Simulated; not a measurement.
# NGa, a composed functional: a self-consistent calculation at fixed positions

Program: an electronic-structure code (development build), plane waves with its own PAW datasets. The cell is a known structure type with other elements put in, at an estimated volume. It was generated, and needn't be a real material.

## Input

Lengths are in Å, energies in eV and positions fractional. Keys for the starting density, mixing and convergence are left out.

```yaml
crystal:
  lattice:
    - [0.0, 2.051358, 2.051358]
    - [2.051358, 0.0, 2.051358]
    - [2.051358, 2.051358, 0.0]
  atoms:
    - { symbol: "N", position: [0.5, 0.5, 0.5] }
    - { symbol: Ga, position: [0.0, 0.0, 0.0] }
kpoints:
  mp_grid: { grid: [5, 5, 5], shift: [0, 0, 0] }
magnetization:
  spin_polarized: false
scf:
  occupations: { method: fermi_dirac }
hamiltonian:
  pseudopotentials: { kind: paw }
  xc:
    exchange: pbe
    correlation: pbe
    exx: { coeff: 0.2, omega: 0.196 }
basis:
  ecutwfc: 420
```

## Result

The hybrid ran on the mesh above. Its free energy and density were then corrected to a 7×7×7 mesh, by adding the change that a PBE run showed between the two meshes.

- Free energy: -4167.2381 eV per cell, -2083.6191 eV per atom (its zero depends on the PAW datasets)
- Valence electrons: 18
- k-points at the start of the run: 10
- Spin: not polarised

Electrons near each atom are the smooth valence density's integral over a sphere (radii in Å: N 1.02, Ga 1.40). The spheres may overlap, only waves up to 11 Å⁻¹ are summed, and the values aren't ionic charges.

| Atom | Electrons |
|---|---|
| N 1 | 5.19 |
| Ga 2 | 12.96 |

Long-wave Fourier components of the smooth valence density, as its integral over the cell times exp(-iG·r), in electrons:

| h k l | d, Å | Re | Im |
|---|---|---|---|
| 0 0 1 | 2.369 | 5.10 | 0.00 |
| 0 1 0 | 2.369 | 5.10 | 0.00 |
| 1 0 0 | 2.369 | 5.10 | 0.00 |
| 1 1 1 | 2.369 | 5.10 | 0.00 |
| 0 1 1 | 2.051 | 9.35 | 0.00 |
| 1 0 1 | 2.051 | 9.35 | 0.00 |
| 1 1 0 | 2.051 | 9.35 | 0.00 |
| 0 1 -1 | 1.450 | 6.17 | 0.00 |
| 1 0 -1 | 1.450 | 6.17 | 0.00 |
| 1 1 2 | 1.450 | 6.17 | 0.00 |
| 1 2 1 | 1.450 | 6.17 | 0.00 |
| 1 -1 0 | 1.450 | 6.17 | 0.00 |
| 2 1 1 | 1.450 | 6.17 | 0.00 |
| 0 1 2 | 1.237 | 3.89 | 0.00 |

This state isn't known to be the ground state.
